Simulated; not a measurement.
# Yb2Cu2Sb2, PBE: a self-consistent calculation at fixed positions

Program: an electronic-structure code (development build), plane waves with its own PAW datasets. The cell is a known structure type with other elements put in, then strained and with its atoms displaced. It was generated, and needn't be a real material.

## Input

Lengths are in Å, energies in eV and positions fractional. Keys for the starting density, mixing and convergence are left out.

```yaml
crystal:
  lattice:
    - [2.238756, 3.82193, -0.032803]
    - [-2.220953, 3.811651, -0.017491]
    - [-0.02651, -0.050271, 7.710608]
  atoms:
    - { symbol: Yb, position: [0.020601, 0.995699, 0.006659] }
    - { symbol: Yb, position: [0.982203, 0.970952, 0.537787] }
    - { symbol: Cu, position: [0.351968, 0.268681, 0.241516] }
    - { symbol: Cu, position: [0.642476, 0.633242, 0.717541] }
    - { symbol: Sb, position: [0.375684, 0.330169, 0.73377] }
    - { symbol: Sb, position: [0.611311, 0.687798, 0.236466] }
kpoints:
  mp_grid: { grid: [5, 5, 3], shift: [0.5, 0.0, 0.0] }
magnetization:
  spin_polarized: false
scf:
  occupations: { method: fermi_dirac }
  lower_state_search: "off"
hamiltonian:
  pseudopotentials: { kind: paw }
  xc: pbe
basis:
  ecutwfc: 420
```

## Result

- Free energy: -53811.2834 eV per cell, -8968.5472 eV per atom (its zero depends on the PAW datasets)
- Energy extrapolated to zero smearing: -53811.2027 eV per cell
- Valence electrons: 116
- k-points at the start of the run: 38
- Spin: not polarised

Electrons near each atom are the smooth valence density's integral over a sphere (radii in Å: Yb 1.40, Cu 1.40, Sb 1.40). The spheres may overlap, only waves up to 11 Å⁻¹ are summed, and the values aren't ionic charges.

| Atom | Electrons |
|---|---|
| Yb 1 | 22.06 |
| Yb 2 | 22.13 |
| Cu 3 | 18.76 |
| Cu 4 | 18.88 |
| Sb 5 | 13.53 |
| Sb 6 | 13.42 |

Long-wave Fourier components of the smooth valence density, as its integral over the cell times exp(-iG·r), in electrons:

| h k l | d, Å | Re | Im |
|---|---|---|---|
| 0 0 1 | 7.710 | -2.34 | 3.93 |
| 1 0 0 | 3.858 | 1.60 | -1.32 |
| 0 0 2 | 3.855 | -16.4 | -22.2 |
| 0 1 0 | 3.843 | 15.1 | 0.39 |
| 1 1 0 | 3.817 | 15.9 | -1.20 |
| 1 0 -1 | 3.468 | 13.4 | -9.84 |
| 0 1 -1 | 3.440 | 12.4 | 1.84 |
| 0 1 1 | 3.438 | -6.54 | -10.1 |
| 1 1 -1 | 3.438 | -4.22 | -17.3 |
| 1 0 1 | 3.433 | -9.43 | -2.34 |
| 1 1 1 | 3.403 | 6.36 | 7.40 |
| 1 0 -2 | 2.744 | 53.8 | 2.87 |
| 1 1 -2 | 2.730 | 47.5 | 10.8 |
| 0 1 -2 | 2.723 | 42.2 | 9.82 |

This state isn't known to be the ground state.
